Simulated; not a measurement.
# Ge2BaAl2, HSE06: a self-consistent calculation at fixed positions

Program: an electronic-structure code (development build), plane waves with its own PAW datasets. The cell is a known structure type with other elements put in, at an estimated volume, with no exact symmetry. It was generated, and needn't be a real material.

## Input

Lengths are in Å, energies in eV and positions fractional. Keys for the starting density, mixing and convergence are left out.

```yaml
crystal:
  lattice:
    - [-0.0515111, 4.05928974, -0.02942968]
    - [4.16807257, -0.0515111, -0.00604668]
    - [2.06800006, 2.05119229, -6.53561142]
  atoms:
    - { symbol: Ge, position: [0.317286, 0.3408, 0.239358] }
    - { symbol: Ge, position: [0.598541, 0.619763, 0.761216] }
    - { symbol: Ba, position: [0.993567, 0.991566, 0.999894] }
    - { symbol: Al, position: [0.801324, 0.283474, 0.473203] }
    - { symbol: Al, position: [0.243011, 0.769526, 0.471925] }
kpoints:
  mp_grid: { grid: [3, 3, 2], shift: [0, 0, 0] }
magnetization:
  spin_polarized: false
scf:
  occupations: { method: fermi_dirac }
hamiltonian:
  pseudopotentials: { kind: paw }
  xc: hse06
basis:
  ecutwfc: 420
```

## Result

The hybrid ran on the mesh above. Its free energy and density were then corrected to a 5×5×3 mesh, by adding the change that a PBE run showed between the two meshes.

- Free energy: -15622.6723 eV per cell, -3124.5345 eV per atom (its zero depends on the PAW datasets)
- Valence electrons: 44
- k-points at the start of the run: 10
- Spin: not polarised

Electrons near each atom are the smooth valence density's integral over a sphere (radii in Å: Ge 1.40, Ba 1.40, Al 1.40). The spheres may overlap, only waves up to 11 Å⁻¹ are summed, and the values aren't ionic charges.

| Atom | Electrons |
|---|---|
| Ge 1 | 13.25 |
| Ge 2 | 12.91 |
| Ba 3 | 7.43 |
| Al 4 | 2.18 |
| Al 5 | 2.10 |

Long-wave Fourier components of the smooth valence density, as its integral over the cell times exp(-iG·r), in electrons:

| h k l | d, Å | Re | Im |
|---|---|---|---|
| 0 0 1 | 6.517 | 5.22 | -0.71 |
| 0 1 1 | 3.973 | -12.7 | -1.93 |
| 0 1 0 | 3.966 | -9.14 | -1.50 |
| 1 0 1 | 3.891 | -12.9 | -4.50 |
| 1 0 0 | 3.859 | -8.10 | -3.55 |
| 0 0 2 | 3.259 | -15.1 | 0.50 |
| 0 1 2 | 3.012 | 13.6 | 1.48 |
| 0 1 -1 | 3.003 | 17.4 | 1.90 |
| 1 0 2 | 2.987 | 13.4 | 2.86 |
| 1 -1 0 | 2.944 | 21.4 | 2.65 |
| 1 0 -1 | 2.944 | 16.6 | 3.90 |
| 1 1 1 | 2.872 | 19.2 | 7.34 |
| 1 -1 1 | 2.692 | 4.59 | 0.21 |
| 1 -1 -1 | 2.675 | 4.20 | 0.08 |

This state isn't known to be the ground state.
